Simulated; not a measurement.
# F6Mn2Au, RPBE: a self-consistent calculation at fixed positions

Program: an electronic-structure code (development build), plane waves with its own PAW datasets. The cell is a known structure type with other elements put in, at an estimated volume. It was generated, and needn't be a real material.

## Input

Lengths are in Å, energies in eV and positions fractional. Keys for the starting density, mixing and convergence are left out.

```yaml
crystal:
  lattice:
    - [0.0, 3.721243, 3.721243]
    - [3.721243, 0.0, 3.721243]
    - [3.721243, 3.721243, 0.0]
  atoms:
    - { symbol: F, position: [0.805, 0.195, 0.195] }
    - { symbol: F, position: [0.195, 0.805, 0.195] }
    - { symbol: F, position: [0.195, 0.805, 0.805] }
    - { symbol: F, position: [0.805, 0.195, 0.805] }
    - { symbol: F, position: [0.195, 0.195, 0.805] }
    - { symbol: F, position: [0.805, 0.805, 0.195] }
    - { symbol: Mn, position: [0.25, 0.25, 0.25] }
    - { symbol: Mn, position: [0.75, 0.75, 0.75] }
    - { symbol: Au, position: [0.0, 0.0, 0.0] }
kpoints:
  mp_grid: { grid: [4, 4, 4], shift: [0.0, 0.0, 0.0] }
magnetization:
  spin_polarized: false
scf:
  occupations: { method: fermi_dirac }
  lower_state_search: "off"
hamiltonian:
  pseudopotentials: { kind: paw }
  xc: rpbe
basis:
  ecutwfc: 420
```

## Result

- Free energy: -25766.3011 eV per cell, -2862.9223 eV per atom (its zero depends on the PAW datasets)
- Energy extrapolated to zero smearing: -25765.8541 eV per cell
- Valence electrons: 91
- k-points at the start of the run: 8
- Spin: not polarised

Electrons near each atom are the smooth valence density's integral over a sphere (radii in Å: F 0.96, Mn 1.40, Au 1.40). The spheres may overlap, only waves up to 11 Å⁻¹ are summed, and the values aren't ionic charges.

| Atom | Electrons |
|---|---|
| F 1 | 7.69 |
| F 2 | 7.69 |
| F 3 | 7.69 |
| F 4 | 7.69 |
| F 5 | 7.69 |
| F 6 | 7.69 |
| Mn 7 | 13.99 |
| Mn 8 | 13.99 |
| Au 9 | 31.20 |

Long-wave Fourier components of the smooth valence density, as its integral over the cell times exp(-iG·r), in electrons:

| h k l | d, Å | Re | Im |
|---|---|---|---|
| 0 0 1 | 4.297 | 26.8 | 0.00 |
| 0 1 0 | 4.297 | 26.8 | 0.00 |
| 1 0 0 | 4.297 | 26.8 | 0.00 |
| 1 1 1 | 4.297 | 26.8 | 0.00 |
| 0 1 1 | 3.721 | 4.42 | 0.00 |
| 1 0 1 | 3.721 | 4.42 | 0.00 |
| 1 1 0 | 3.721 | 4.42 | 0.00 |
| 0 1 -1 | 2.631 | 23.9 | 0.00 |
| 1 0 -1 | 2.631 | 23.9 | 0.00 |
| 1 1 2 | 2.631 | 23.9 | 0.00 |
| 1 -1 0 | 2.631 | 23.9 | 0.00 |
| 1 2 1 | 2.631 | 23.9 | 0.00 |
| 2 1 1 | 2.631 | 23.9 | 0.00 |
| 0 1 2 | 2.244 | 6.78 | 0.00 |

This state isn't known to be the ground state.
